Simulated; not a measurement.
# Cs2Br6Ir, r2SCAN: a self-consistent calculation at fixed positions

Program: an electronic-structure code (development build), plane waves with its own PAW datasets. The cell is a crystal's, with a point defect. It was generated, and needn't be a real material.

## Input

Lengths are in Å, energies in eV and positions fractional. Keys for the starting density, mixing and convergence are left out.

```yaml
crystal:
  lattice:
    - [0.038156, 5.457175, 5.757912]
    - [5.679878, 0.108486, 5.687582]
    - [5.674872, 5.381839, 0.113492]
  atoms:
    - { symbol: Cs, position: [0.238588, 0.248168, 0.256619] }
    - { symbol: Cs, position: [0.73923, 0.748991, 0.74143] }
    - { symbol: Br, position: [0.752501, 0.257404, 0.238678] }
    - { symbol: Br, position: [0.253128, 0.744767, 0.254456] }
    - { symbol: Br, position: [0.246488, 0.763428, 0.728251] }
    - { symbol: Br, position: [0.741877, 0.244395, 0.767508] }
    - { symbol: Br, position: [0.254664, 0.240823, 0.760364] }
    - { symbol: Br, position: [0.756462, 0.749871, 0.261436] }
    - { symbol: Ir, position: [0.994188, 0.007314, 0.007776] }
kpoints:
  mp_grid: { grid: [3, 3, 3], shift: [0.0, 0.0, 0.5] }
magnetization:
  spin_polarized: false
scf:
  occupations: { method: cold, width: 0.185 }
  lower_state_search: "off"
hamiltonian:
  pseudopotentials: { kind: paw }
  xc: r2scan
basis:
  ecutwfc: 500
```

## Result

- Free energy: -40086.0223 eV per cell, -4454.0025 eV per atom (its zero depends on the PAW datasets)
- Energy extrapolated to zero smearing: -40086.0341 eV per cell
- Valence electrons: 77
- k-points at the start of the run: 14
- Spin: not polarised

Electrons near each atom are the smooth valence density's integral over a sphere (radii in Å: Cs 1.40, Br 1.40, Ir 1.40). The spheres may overlap, only waves up to 11 Å⁻¹ are summed, and the values aren't ionic charges.

| Atom | Electrons |
|---|---|
| Cs 1 | 6.67 |
| Cs 2 | 6.67 |
| Br 3 | 5.98 |
| Br 4 | 5.97 |
| Br 5 | 5.96 |
| Br 6 | 5.98 |
| Br 7 | 5.97 |
| Br 8 | 5.98 |
| Ir 9 | 15.30 |

Long-wave Fourier components of the smooth valence density, as its integral over the cell times exp(-iG·r), in electrons:

| h k l | d, Å | Re | Im |
|---|---|---|---|
| 1 1 1 | 6.519 | 15.6 | -0.83 |
| 1 0 0 | 6.460 | 14.8 | 0.48 |
| 0 1 0 | 6.347 | 15.4 | -0.63 |
| 0 0 1 | 6.342 | 14.2 | -0.76 |
| 1 1 0 | 5.663 | 12.6 | -1.20 |
| 0 1 1 | 5.658 | 12.5 | -2.80 |
| 1 0 1 | 5.363 | 12.5 | -0.48 |
| 1 2 1 | 4.018 | 12.7 | 0.30 |
| 1 0 -1 | 3.988 | 12.6 | 2.92 |
| 2 1 1 | 3.961 | 12.7 | 2.48 |
| 1 1 2 | 3.904 | 12.5 | -2.13 |
| 1 -1 0 | 3.881 | 12.5 | 0.61 |
| 0 1 -1 | 3.831 | 12.4 | -2.94 |
| 2 2 1 | 3.439 | 9.76 | -0.73 |

This state isn't known to be the ground state.
